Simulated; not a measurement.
# HfIr4Sn, a composed functional: a self-consistent calculation at fixed positions

Program: an electronic-structure code (development build), plane waves with its own PAW datasets. The cell is a known structure type with other elements put in, at an estimated volume. It was generated, and needn't be a real material.

## Input

Lengths are in Å, energies in eV and positions fractional. Keys for the starting density, mixing and convergence are left out.

```yaml
crystal:
  lattice:
    - [0.0, 3.66057297, 3.66057297]
    - [3.66057297, 0.0, 3.66057297]
    - [3.66057297, 3.66057297, 0.0]
  atoms:
    - { symbol: Hf, position: [0.0, 0.0, 0.0] }
    - { symbol: Ir, position: [0.623, 0.623, 0.623] }
    - { symbol: Ir, position: [0.131, 0.623, 0.623] }
    - { symbol: Ir, position: [0.623, 0.623, 0.131] }
    - { symbol: Ir, position: [0.623, 0.131, 0.623] }
    - { symbol: Sn, position: [0.25, 0.25, 0.25] }
kpoints:
  mp_grid: { grid: [4, 4, 4], shift: [0.0, 0.0, 0.0] }
magnetization:
  spin_polarized: false
scf:
  occupations: { method: cold, width: 0.015 }
  lower_state_search: "off"
hamiltonian:
  pseudopotentials: { kind: paw }
  xc: { exchange: { slater: 0.44, rpw86: 0.56 }, correlation: pbesol }
basis:
  ecutwfc: 420
```

## Result

- Free energy: -68942.4970 eV per cell, -11490.4162 eV per atom (its zero depends on the PAW datasets)
- Energy extrapolated to zero smearing: -68942.4969 eV per cell
- Valence electrons: 108
- k-points at the start of the run: 8
- Spin: not polarised

Electrons near each atom are the smooth valence density's integral over a sphere (radii in Å: Hf 1.40, Ir 1.40, Sn 1.40). The spheres may overlap, only waves up to 11 Å⁻¹ are summed, and the values aren't ionic charges.

| Atom | Electrons |
|---|---|
| Hf 1 | 23.90 |
| Ir 2 | 16.34 |
| Ir 3 | 16.34 |
| Ir 4 | 16.34 |
| Ir 5 | 16.34 |
| Sn 6 | 12.31 |

Long-wave Fourier components of the smooth valence density, as its integral over the cell times exp(-iG·r), in electrons:

| h k l | d, Å | Re | Im |
|---|---|---|---|
| 0 0 1 | 4.227 | 1.94 | 7.16 |
| 0 1 0 | 4.227 | 1.94 | 7.16 |
| 1 0 0 | 4.227 | 1.94 | 7.16 |
| 1 1 1 | 4.227 | 1.94 | -7.16 |
| 0 1 1 | 3.661 | 11.2 | 0.00 |
| 1 0 1 | 3.661 | 11.2 | 0.00 |
| 1 1 0 | 3.661 | 11.2 | 0.00 |
| 0 1 -1 | 2.588 | 22.5 | 0.00 |
| 1 0 -1 | 2.588 | 22.5 | 0.00 |
| 1 1 2 | 2.588 | 22.5 | 0.00 |
| 1 2 1 | 2.588 | 22.5 | 0.00 |
| 1 -1 0 | 2.588 | 22.5 | 0.00 |
| 2 1 1 | 2.588 | 22.5 | 0.00 |
| 0 1 2 | 2.207 | 22.8 | 15.6 |

This state isn't known to be the ground state.
